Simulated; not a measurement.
# K4Mn4O4, PBE +U: a self-consistent calculation at fixed positions

Program: an electronic-structure code (development build), plane waves with its own PAW datasets. The cell is a known structure type with other elements put in, at an estimated volume. It was generated, and needn't be a real material.

## Input

Lengths are in Å, energies in eV and positions fractional. Keys for the starting density, mixing and convergence are left out.

```yaml
crystal:
  lattice:
    - [0.0, 0.0, 5.39364551]
    - [4.63516403, -4.63516403, 2.69682325]
    - [4.63516403, 4.63516403, -2.69682325]
  atoms:
    - { symbol: K, position: [0.7484, 0.187, 0.187] }
    - { symbol: K, position: [0.0646, 0.187, 0.813] }
    - { symbol: K, position: [0.7484, 0.813, 0.813] }
    - { symbol: K, position: [0.4386, 0.813, 0.187] }
    - { symbol: Mn, position: [0.1103, 0.5, 0.2206], spin: 4.5 }
    - { symbol: Mn, position: [0.3897, 0.2206, 0.5], spin: -4.5 }
    - { symbol: Mn, position: [0.3897, 0.5, 0.7794], spin: 4.5 }
    - { symbol: Mn, position: [0.1103, 0.7794, 0.5], spin: -4.5 }
    - { symbol: O, position: [0.2258, 0.778, 0.778] }
    - { symbol: O, position: [0.9962, 0.778, 0.222] }
    - { symbol: O, position: [0.2258, 0.222, 0.222] }
    - { symbol: O, position: [0.5522, 0.222, 0.778] }
kpoints:
  mp_grid: { grid: [4, 3, 3], shift: [0.5, 0.5, 0.5] }
magnetization:
  spin_polarized: true
scf:
  occupations: { method: fermi_dirac }
hamiltonian:
  pseudopotentials: { kind: paw }
  xc: pbe
  hubbard:
    projectors: all-electron-ortho-atomic
    sites: [{ species: Mn, l: d, u_eff: 2.19 }]
basis:
  ecutwfc: 420
```

## Result

- Free energy: -24013.8453 eV per cell, -2001.1538 eV per atom (its zero depends on the PAW datasets)
- Energy extrapolated to zero smearing: -24013.7812 eV per cell
- Valence electrons: 120
- k-points at the start of the run: 18
- Spin: collinear
- Total spin moment of the cell: about 0.0 μB

Electrons near each atom are the smooth valence density's integral over a sphere (radii in Å: K 1.40, Mn 1.40, O 0.95). The spheres may overlap, only waves up to 11 Å⁻¹ are summed, and the values aren't ionic charges. The spin moments are the program's own, from other spheres that don't overlap.

| Atom | Electrons | Spin moment, μB |
|---|---|---|
| K 1 | 7.91 | 0.00 |
| K 2 | 7.91 | 0.00 |
| K 3 | 7.91 | 0.00 |
| K 4 | 7.91 | 0.00 |
| Mn 5 | 14.95 | 3.15 |
| Mn 6 | 14.95 | -3.15 |
| Mn 7 | 14.95 | 3.15 |
| Mn 8 | 14.95 | -3.15 |
| O 9 | 5.77 | 0.00 |
| O 10 | 5.77 | 0.00 |
| O 11 | 5.77 | 0.00 |
| O 12 | 5.77 | 0.00 |

Long-wave Fourier components of the smooth valence density, as its integral over the cell times exp(-iG·r), in electrons:

| h k l | d, Å | Re | Im |
|---|---|---|---|
| 0 0 1 | 6.555 | -6.42 | 0.00 |
| 0 1 0 | 6.555 | -6.42 | 0.00 |
| 1 0 -1 | 4.662 | 1.77 | 32.7 |
| 1 1 0 | 4.662 | 1.78 | 32.7 |
| 1 1 -1 | 4.662 | 1.78 | -32.7 |
| 1 0 0 | 4.662 | 1.78 | -32.7 |
| 0 1 1 | 4.635 | -4.60 | 0.00 |
| 0 1 -1 | 4.635 | -4.60 | 0.00 |
| 1 0 -2 | 3.287 | -1.05 | 3.67 |
| 1 1 -2 | 3.287 | -1.05 | -3.66 |
| 1 2 0 | 3.287 | -1.05 | 3.67 |
| 1 -1 -1 | 3.287 | -1.05 | 3.66 |
| 1 0 1 | 3.287 | -1.05 | -3.66 |
| 1 1 1 | 3.287 | -1.05 | 3.66 |

This state isn't known to be the ground state.
